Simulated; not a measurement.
# Si2Ru2Tb, PBE: a self-consistent calculation at fixed positions

Program: an electronic-structure code (development build), plane waves with its own PAW datasets. The cell is a known structure type with other elements put in, then strained and with its atoms displaced. It was generated, and needn't be a real material.

## Input

Lengths are in Å, energies in eV and positions fractional. Keys for the starting density, mixing and convergence are left out.

```yaml
crystal:
  lattice:
    - [-0.02076, 4.270197, -0.096554]
    - [4.189864, -0.02076, -0.025257]
    - [2.114259, 2.238285, -4.971709]
  atoms:
    - { symbol: Si, position: [0.346961, 0.333475, 0.27889] }
    - { symbol: Si, position: [0.631182, 0.622336, 0.742308] }
    - { symbol: Ru, position: [0.742376, 0.238617, 0.51003] }
    - { symbol: Ru, position: [0.262302, 0.750426, 0.490934] }
    - { symbol: Tb, position: [0.027995, 0.002457, 0.990683] }
kpoints:
  mp_grid: { grid: [5, 5, 4], shift: [0.0, 0.0, 0.5] }
magnetization:
  spin_polarized: false
scf:
  occupations: { method: fermi_dirac }
  lower_state_search: "off"
hamiltonian:
  pseudopotentials: { kind: paw }
  xc: pbe
basis:
  ecutwfc: 420
```

## Result

- Free energy: -22971.6012 eV per cell, -4594.3202 eV per atom (its zero depends on the PAW datasets)
- Energy extrapolated to zero smearing: -22971.1512 eV per cell
- Valence electrons: 59
- k-points at the start of the run: 50
- Spin: not polarised

Electrons near each atom are the smooth valence density's integral over a sphere (radii in Å: Si 1.40, Ru 1.40, Tb 1.40). The spheres may overlap, only waves up to 11 Å⁻¹ are summed, and the values aren't ionic charges.

| Atom | Electrons |
|---|---|
| Si 1 | 3.93 |
| Si 2 | 3.77 |
| Ru 3 | 15.39 |
| Ru 4 | 15.39 |
| Tb 5 | 16.81 |

Long-wave Fourier components of the smooth valence density, as its integral over the cell times exp(-iG·r), in electrons:

| h k l | d, Å | Re | Im |
|---|---|---|---|
| 0 0 1 | 4.907 | -11.6 | 1.02 |
| 1 0 1 | 3.980 | 11.1 | -1.65 |
| 0 1 1 | 3.870 | 11.6 | 0.41 |
| 1 0 0 | 3.849 | 9.69 | -2.56 |
| 0 1 0 | 3.836 | 12.3 | -0.50 |
| 1 -1 0 | 3.005 | -5.71 | -1.08 |
| 1 1 1 | 2.974 | -5.67 | -1.53 |
| 1 0 2 | 2.655 | 12.7 | -0.71 |
| 0 1 2 | 2.594 | 9.90 | 1.02 |
| 1 1 2 | 2.591 | 26.8 | -0.57 |
| 1 -1 1 | 2.590 | 26.6 | -1.88 |
| 0 1 -1 | 2.563 | 9.58 | -0.59 |
| 1 0 -1 | 2.540 | 12.8 | -2.22 |
| 1 -1 -1 | 2.536 | 25.8 | -2.91 |

This state isn't known to be the ground state.
